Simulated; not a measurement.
# Ni4Hf2, a composed functional: a self-consistent calculation at fixed positions

Program: an electronic-structure code (development build), plane waves with its own PAW datasets. The cell is a crystal's, with a point defect. It was generated, and needn't be a real material.

## Input

Lengths are in Å, energies in eV and positions fractional. Keys for the starting density, mixing and convergence are left out.

```yaml
crystal:
  lattice:
    - [0.006167, 3.456168, 3.476027]
    - [3.463731, -0.002144, 3.484338]
    - [3.469717, 3.470465, -0.00813]
  atoms:
    - { symbol: Ni, position: [0.626439, 0.609861, 0.640957], spin: 2.0 }
    - { symbol: Ni, position: [0.132125, 0.623115, 0.620648], spin: 2.0 }
    - { symbol: Hf, position: [0.629266, 0.605219, 0.121102] }
    - { symbol: Ni, position: [0.613994, 0.120708, 0.623348], spin: 2.0 }
    - { symbol: Ni, position: [0.025906, 0.973046, 0.995847], spin: 2.0 }
    - { symbol: Hf, position: [0.246894, 0.251493, 0.271869] }
kpoints:
  mp_grid: { grid: [3, 3, 3], shift: [0, 0, 0] }
magnetization:
  spin_polarized: true
scf:
  occupations: { method: fermi_dirac }
hamiltonian:
  pseudopotentials: { kind: paw }
  xc:
    exchange: hjs_pbesol
    correlation: pbesol
    exx: { coeff: 0.17, omega: 0.297 }
basis:
  ecutwfc: 420
```

## Result

The hybrid ran on the mesh above. Its free energy and density were then corrected to a 5×5×5 mesh, by adding the change that a PBEsol run showed between the two meshes.

- Free energy: -54482.3309 eV per cell, -9080.3885 eV per atom (its zero depends on the PAW datasets)
- Valence electrons: 124
- k-points at the start of the run: 14
- Spin: collinear, with every site's spin moment under 0.01 μB

Electrons near each atom are the smooth valence density's integral over a sphere (radii in Å: Ni 1.38, Hf 1.40). The spheres may overlap, only waves up to 11 Å⁻¹ are summed, and the values aren't ionic charges.

| Atom | Electrons |
|---|---|
| Ni 1 | 18.12 |
| Ni 2 | 18.09 |
| Hf 3 | 24.56 |
| Ni 4 | 18.07 |
| Ni 5 | 17.49 |
| Hf 6 | 23.92 |

Long-wave Fourier components of the smooth valence density, as its integral over the cell times exp(-iG·r), in electrons:

| h k l | d, Å | Re | Im |
|---|---|---|---|
| 0 0 1 | 4.019 | -4.49 | -0.67 |
| 0 1 0 | 4.009 | -12.8 | 4.66 |
| 1 1 1 | 4.006 | -4.12 | -7.40 |
| 1 0 0 | 3.997 | -10.4 | 1.63 |
| 1 1 0 | 3.484 | -2.14 | -4.43 |
| 1 0 1 | 3.464 | -4.47 | 4.76 |
| 0 1 1 | 3.464 | -7.26 | 9.81 |
| 0 1 -1 | 2.462 | 24.0 | 4.20 |
| 1 2 1 | 2.457 | 29.1 | 1.55 |
| 1 0 -1 | 2.456 | 23.9 | 3.54 |
| 1 1 2 | 2.454 | 23.9 | -2.28 |
| 2 1 1 | 2.451 | 29.3 | 1.28 |
| 1 -1 0 | 2.445 | 28.8 | -6.88 |
| 1 1 -1 | 2.102 | 29.0 | -30.3 |

This state isn't known to be the ground state.
